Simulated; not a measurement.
# GaHGeCa, PBEsol: a self-consistent calculation at fixed positions

Program: an electronic-structure code (development build), plane waves with its own PAW datasets. The cell is a slab in vacuum. It was generated, and needn't be a real material.

## Input

Lengths are in Å, energies in eV and positions fractional. Keys for the starting density, mixing and convergence are left out.

```yaml
crystal:
  lattice:
    - [5.036489, 0.0, 0.0]
    - [-0.01352, 4.206712, 0.0]
    - [0.0, 0.0, 19.83546909]
  atoms:
    - { symbol: Ga, position: [0.589914, 0.740179, 0.43657896] }
    - { symbol: H, position: [0.881762, 0.719541, 0.42852528] }
    - { symbol: Ge, position: [0.408322, 0.792757, 0.57147472] }
    - { symbol: Ca, position: [0.990168, 0.242739, 0.49116967] }
kpoints:
  mp_grid: { grid: [4, 4, 1], shift: [0.0, 0.0, 0.0] }
magnetization:
  spin_polarized: false
scf:
  occupations: { method: cold, width: 0.0205 }
  lower_state_search: "off"
hamiltonian:
  pseudopotentials: { kind: paw }
  xc: pbesol
efield:
  axis: 3
  dipole_correction: true
basis:
  ecutwfc: 420
```

## Result

- Free energy: -9803.5977 eV per cell, -2450.8994 eV per atom (its zero depends on the PAW datasets)
- Energy extrapolated to zero smearing: -9803.5972 eV per cell
- Valence electrons: 38
- k-points at the start of the run: 10
- Spin: not polarised

Electrons near each atom are the smooth valence density's integral over a sphere (radii in Å: Ga 1.40, H 0.66, Ge 1.40, Ca 1.40). The spheres may overlap, only waves up to 11 Å⁻¹ are summed, and the values aren't ionic charges.

| Atom | Electrons |
|---|---|
| Ga 1 | 12.01 |
| H 2 | 0.71 |
| Ge 3 | 12.45 |
| Ca 4 | 8.31 |

Long-wave Fourier components of the smooth valence density, as the integral over the cell of the density times exp(-iG·r), in electrons:

| h k l | d, Å | Re | Im |
|---|---|---|---|
| 0 0 1 | 19.835 | -35.0 | 0.06 |
| 0 0 2 | 9.918 | 26.9 | 0.17 |
| 0 0 3 | 6.612 | -15.8 | -0.86 |
| 1 0 0 | 5.037 | -11.3 | 0.51 |
| 0 0 4 | 4.959 | 4.43 | 1.96 |
| 1 0 1 | 4.882 | 15.0 | -1.96 |
| 1 0 -1 | 4.882 | 4.22 | 0.69 |
| 1 0 2 | 4.491 | -14.5 | 3.20 |
| 1 0 -2 | 4.491 | 4.57 | -1.32 |
| 0 1 0 | 4.207 | 2.49 | 15.3 |
| 0 1 1 | 4.115 | -2.88 | -11.7 |
| 0 1 -1 | 4.115 | -1.61 | -14.8 |
| 1 0 3 | 4.006 | 10.2 | -3.82 |
| 1 0 -3 | 4.006 | -13.1 | 1.27 |

This state isn't known to be the ground state.
